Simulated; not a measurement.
# GaMn3C, PBEsol with spin-orbit coupling: a self-consistent calculation at fixed positions

Program: an electronic-structure code (development build), plane waves with its own PAW datasets. The cell is strained, with displaced atoms. It was generated, and needn't be a real material.

## Input

Lengths are in Å, energies in eV and positions fractional. Keys for the starting density, mixing and convergence are left out.

```yaml
crystal:
  lattice:
    - [3.835227, 0.003851, 0.005831]
    - [0.003851, 3.865377, 0.032416]
    - [0.005831, 0.032416, 3.868162]
  atoms:
    - { symbol: Ga, position: [0.972618, 0.044143, 0.986471] }
    - { symbol: Mn, position: [0.938107, 0.496296, 0.512575] }
    - { symbol: Mn, position: [0.513963, 0.962366, 0.529868] }
    - { symbol: Mn, position: [0.516808, 0.47272, 0.008769] }
    - { symbol: C, position: [0.508365, 0.507167, 0.475718] }
kpoints:
  mp_grid: { grid: [5, 5, 5], shift: [0.5, 0.0, 0.0] }
magnetization:
  noncollinear: true
  spin_orbit: true
scf:
  occupations: { method: gaussian, width: 0.0307 }
hamiltonian:
  pseudopotentials: { kind: paw_fr }
  xc: pbesol
basis:
  ecutwfc: 420
```

## Result

- Free energy: -15595.5593 eV per cell, -3119.1119 eV per atom (its zero depends on the PAW datasets)
- Energy extrapolated to zero smearing: -15595.5573 eV per cell
- Valence electrons: 62
- k-points at the start of the run: 63
- Spin: spinor wavefunctions, with every site's spin moment under 0.01 μB

Electrons near each atom are the smooth valence density's integral over a sphere (radii in Å: Ga 1.40, Mn 1.40, C 1.06). The spheres may overlap, only waves up to 11 Å⁻¹ are summed, and the values aren't ionic charges.

| Atom | Electrons |
|---|---|
| Ga 1 | 12.31 |
| Mn 2 | 15.49 |
| Mn 3 | 15.25 |
| Mn 4 | 15.25 |
| C 5 | 4.61 |

Long-wave Fourier components of the smooth valence density, as its integral over the cell times exp(-iG·r), in electrons:

| h k l | d, Å | Re | Im |
|---|---|---|---|
| 0 0 1 | 3.868 | -4.30 | 2.95 |
| 0 1 0 | 3.865 | -5.08 | -2.19 |
| 1 0 0 | 3.835 | -5.45 | 8.77 |
| 0 1 1 | 2.757 | 0.83 | -3.63 |
| 1 0 1 | 2.727 | 0.85 | -1.72 |
| 1 1 0 | 2.725 | 1.81 | -5.95 |
| 1 -1 0 | 2.720 | 0.86 | 0.64 |
| 1 0 -1 | 2.719 | 1.89 | -2.70 |
| 0 1 -1 | 2.711 | 1.39 | -8.75 |
| 1 1 1 | 2.242 | 30.4 | 2.29 |
| 1 -1 -1 | 2.235 | 29.2 | 3.57 |
| 1 -1 1 | 2.215 | 27.7 | -0.82 |
| 1 1 -1 | 2.213 | 29.0 | 6.63 |
| 0 0 2 | 1.934 | 28.7 | -3.06 |

A later search on this cell and these settings reached a state 66 meV per atom lower, so the state above isn't the ground state.
